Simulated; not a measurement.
# Ge2Co2W2, PBE with spin-orbit coupling: a self-consistent calculation at fixed positions

Program: an electronic-structure code (development build), plane waves with its own PAW datasets. The cell is a known structure type with other elements put in, at an estimated volume. It was generated, and needn't be a real material.

## Input

Lengths are in Å, energies in eV and positions fractional. Keys for the starting density, mixing and convergence are left out.

```yaml
crystal:
  lattice:
    - [4.168318, 0.0, 0.0]
    - [-2.084159, 3.609874, 0.0]
    - [0.0, 0.0, 5.240957]
  atoms:
    - { symbol: Ge, position: [0.3333, 0.6667, 0.75] }
    - { symbol: Ge, position: [0.6666, 0.3333, 0.25] }
    - { symbol: Co, position: [0.3333, 0.6667, 0.25] }
    - { symbol: Co, position: [0.6666, 0.3333, 0.75] }
    - { symbol: W, position: [0.0, 0.0, 0.0] }
    - { symbol: W, position: [0.0, 0.0, 0.5] }
kpoints:
  mp_grid: { grid: [5, 5, 4], shift: [0.0, 0.0, 0.0] }
magnetization:
  noncollinear: true
  spin_orbit: true
scf:
  occupations: { method: fermi_dirac }
hamiltonian:
  pseudopotentials: { kind: paw_fr }
  xc: pbe
basis:
  ecutwfc: 420
```

## Result

- Free energy: -39661.3580 eV per cell, -6610.2263 eV per atom (its zero depends on the PAW datasets)
- Energy extrapolated to zero smearing: -39661.2604 eV per cell
- Valence electrons: 90
- k-points at the start of the run: 27
- Spin: spinor wavefunctions, with every site's spin moment under 0.01 μB

Electrons near each atom are the smooth valence density's integral over a sphere (radii in Å: Ge 1.40, Co 1.39, W 1.40). The spheres may overlap, only waves up to 11 Å⁻¹ are summed, and the values aren't ionic charges.

| Atom | Electrons |
|---|---|
| Ge 1 | 13.57 |
| Ge 2 | 13.57 |
| Co 3 | 17.23 |
| Co 4 | 17.23 |
| W 5 | 12.67 |
| W 6 | 12.67 |

Long-wave Fourier components of the smooth valence density, as its integral over the cell times exp(-iG·r), in electrons:

| h k l | d, Å | Re | Im |
|---|---|---|---|
| 0 1 0 | 3.610 | -6.70 | 0.00 |
| 1 0 0 | 3.610 | -6.71 | -0.01 |
| 1 -1 0 | 3.610 | -6.71 | -0.01 |
| 0 1 1 | 2.973 | 5.16 | 0.00 |
| 0 1 -1 | 2.973 | -5.16 | 0.00 |
| 1 0 1 | 2.973 | -5.16 | 0.00 |
| 1 0 -1 | 2.973 | 5.16 | 0.00 |
| 1 -1 1 | 2.973 | 5.16 | 0.00 |
| 1 -1 -1 | 2.973 | -5.16 | 0.00 |
| 0 0 2 | 2.620 | -29.0 | 0.00 |
| 0 1 2 | 2.121 | 26.2 | 0.00 |
| 0 1 -2 | 2.121 | 26.2 | 0.00 |
| 1 0 2 | 2.121 | 26.2 | 0.01 |
| 1 0 -2 | 2.121 | 26.2 | 0.01 |

This state isn't known to be the ground state.
